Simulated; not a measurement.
# F6KRb2Bi, PBE: a self-consistent calculation at fixed positions

Program: an electronic-structure code (development build), plane waves with its own PAW datasets. The cell matches entry 1525837 of the Crystallography Open Database, at 0.977 times its volume per atom.

## Input

Lengths are in Å, energies in eV and positions fractional. Keys for the starting density, mixing and convergence are left out.

```yaml
crystal:
  lattice:
    - [0.0, 4.647561, 4.647561]
    - [4.647561, 0.0, 4.647561]
    - [4.647561, 4.647561, 0.0]
  atoms:
    - { symbol: F, position: [0.765, 0.235, 0.235] }
    - { symbol: F, position: [0.235, 0.765, 0.235] }
    - { symbol: F, position: [0.235, 0.765, 0.765] }
    - { symbol: F, position: [0.765, 0.235, 0.765] }
    - { symbol: F, position: [0.235, 0.235, 0.765] }
    - { symbol: F, position: [0.765, 0.765, 0.235] }
    - { symbol: K, position: [0.5, 0.5, 0.5] }
    - { symbol: Rb, position: [0.25, 0.25, 0.25] }
    - { symbol: Rb, position: [0.75, 0.75, 0.75] }
    - { symbol: Bi, position: [0.0, 0.0, 0.0] }
kpoints:
  mp_grid: { grid: [4, 4, 4], shift: [0.0, 0.0, 0.0] }
magnetization:
  spin_polarized: false
scf:
  occupations: { method: fermi_dirac }
  lower_state_search: "off"
hamiltonian:
  pseudopotentials: { kind: paw }
  xc: pbe
basis:
  ecutwfc: 420
```

## Result

- Free energy: -25328.4149 eV per cell, -2532.8415 eV per atom (its zero depends on the PAW datasets)
- Energy extrapolated to zero smearing: -25328.4149 eV per cell
- Valence electrons: 84
- k-points at the start of the run: 8
- Spin: not polarised

Electrons near each atom are the smooth valence density's integral over a sphere (radii in Å: F 0.96, K 1.40, Rb 1.40, Bi 1.40). The spheres may overlap, only waves up to 11 Å⁻¹ are summed, and the values aren't ionic charges.

| Atom | Electrons |
|---|---|
| F 1 | 6.71 |
| F 2 | 6.71 |
| F 3 | 6.71 |
| F 4 | 6.71 |
| F 5 | 6.71 |
| F 6 | 6.71 |
| K 7 | 7.97 |
| Rb 8 | 7.43 |
| Rb 9 | 7.43 |
| Bi 10 | 12.85 |

Long-wave Fourier components of the smooth valence density, as its integral over the cell times exp(-iG·r), in electrons:

| h k l | d, Å | Re | Im |
|---|---|---|---|
| 0 0 1 | 5.367 | 8.15 | 0.00 |
| 0 1 0 | 5.367 | 8.15 | 0.00 |
| 1 0 0 | 5.367 | 8.15 | 0.00 |
| 1 1 1 | 5.367 | 8.15 | 0.00 |
| 0 1 1 | 4.648 | 18.5 | 0.00 |
| 1 0 1 | 4.648 | 18.5 | 0.00 |
| 1 1 0 | 4.648 | 18.5 | 0.00 |
| 0 1 -1 | 3.286 | 12.2 | 0.00 |
| 1 0 -1 | 3.286 | 12.2 | 0.00 |
| 1 1 2 | 3.286 | 12.2 | 0.00 |
| 1 -1 0 | 3.286 | 12.2 | 0.00 |
| 1 2 1 | 3.286 | 12.2 | 0.00 |
| 2 1 1 | 3.286 | 12.2 | 0.00 |
| 0 1 2 | 2.803 | 1.59 | 0.00 |

This state isn't known to be the ground state.
